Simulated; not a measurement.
# La4S8Cu4, r2SCAN: a self-consistent calculation at fixed positions

Program: an electronic-structure code (development build), plane waves with its own PAW datasets. The cell matches entry 7222564 of the Crystallography Open Database, at 1.028 times its volume per atom.

## Input

Lengths are in Å, energies in eV and positions fractional. Keys for the starting density, mixing and convergence are left out.

```yaml
crystal:
  lattice:
    - [6.67931615, 0.0, 0.0]
    - [0.0, 7.37746242, 0.0]
    - [-1.06153958, 0.0, 6.90814626]
  atoms:
    - { symbol: La, position: [0.80688, 0.05472, 0.19758] }
    - { symbol: La, position: [0.19312, 0.55472, 0.30242] }
    - { symbol: La, position: [0.19312, 0.94528, 0.80242] }
    - { symbol: La, position: [0.80688, 0.44528, 0.69758] }
    - { symbol: S, position: [0.4147, 0.6184, 0.7194] }
    - { symbol: S, position: [0.5853, 0.1184, 0.7806] }
    - { symbol: S, position: [0.5853, 0.3816, 0.2806] }
    - { symbol: S, position: [0.4147, 0.8816, 0.2194] }
    - { symbol: Cu, position: [0.4112, 0.15223, 0.4342] }
    - { symbol: Cu, position: [0.5888, 0.65223, 0.0658] }
    - { symbol: Cu, position: [0.5888, 0.84777, 0.5658] }
    - { symbol: Cu, position: [0.4112, 0.34777, 0.9342] }
    - { symbol: S, position: [0.0873, 0.2281, 0.5015] }
    - { symbol: S, position: [0.9127, 0.7281, 0.9985] }
    - { symbol: S, position: [0.9127, 0.7719, 0.4985] }
    - { symbol: S, position: [0.0873, 0.2719, 0.0015] }
kpoints:
  mp_grid: { grid: [3, 3, 3], shift: [0.5, 0.0, 0.5] }
magnetization:
  spin_polarized: false
scf:
  occupations: { method: gaussian, width: 0.0603 }
  lower_state_search: "off"
hamiltonian:
  pseudopotentials: { kind: paw }
  xc: r2scan
basis:
  ecutwfc: 500
```

## Result

- Free energy: -58857.1495 eV per cell, -3678.5718 eV per atom (its zero depends on the PAW datasets)
- Energy extrapolated to zero smearing: -58857.1495 eV per cell
- Valence electrons: 168
- k-points at the start of the run: 10
- Spin: not polarised

Electrons near each atom are the smooth valence density's integral over a sphere (radii in Å: La 1.40, S 1.32, Cu 1.40). The spheres may overlap, only waves up to 11 Å⁻¹ are summed, and the values aren't ionic charges.

| Atom | Electrons |
|---|---|
| La 1 | 8.12 |
| La 2 | 8.12 |
| La 3 | 8.12 |
| La 4 | 8.12 |
| S 5 | 5.43 |
| S 6 | 5.43 |
| S 7 | 5.43 |
| S 8 | 5.43 |
| Cu 9 | 18.53 |
| Cu 10 | 18.53 |
| Cu 11 | 18.53 |
| Cu 12 | 18.53 |
| S 13 | 5.45 |
| S 14 | 5.45 |
| S 15 | 5.45 |
| S 16 | 5.45 |

Long-wave Fourier components of the smooth valence density, as its integral over the cell times exp(-iG·r), in electrons:

| h k l | d, Å | Re | Im |
|---|---|---|---|
| 1 0 0 | 6.602 | -48.6 | 0.00 |
| 0 1 1 | 5.043 | -27.2 | 0.00 |
| 0 1 -1 | 5.043 | -27.2 | 0.00 |
| 1 1 0 | 4.920 | -23.7 | 0.00 |
| 1 -1 0 | 4.920 | 23.7 | 0.00 |
| 1 1 -1 | 4.240 | 21.4 | 0.00 |
| 1 -1 -1 | 4.240 | 21.4 | 0.00 |
| 1 1 1 | 3.809 | 32.7 | 0.00 |
| 1 -1 1 | 3.809 | 32.7 | 0.00 |
| 0 2 0 | 3.689 | -17.4 | 0.00 |
| 0 0 2 | 3.454 | 27.2 | 0.00 |
| 2 0 0 | 3.301 | 24.4 | 0.00 |
| 1 0 -2 | 3.271 | -50.9 | 0.00 |
| 0 2 1 | 3.254 | -21.8 | 0.00 |

This state isn't known to be the ground state.
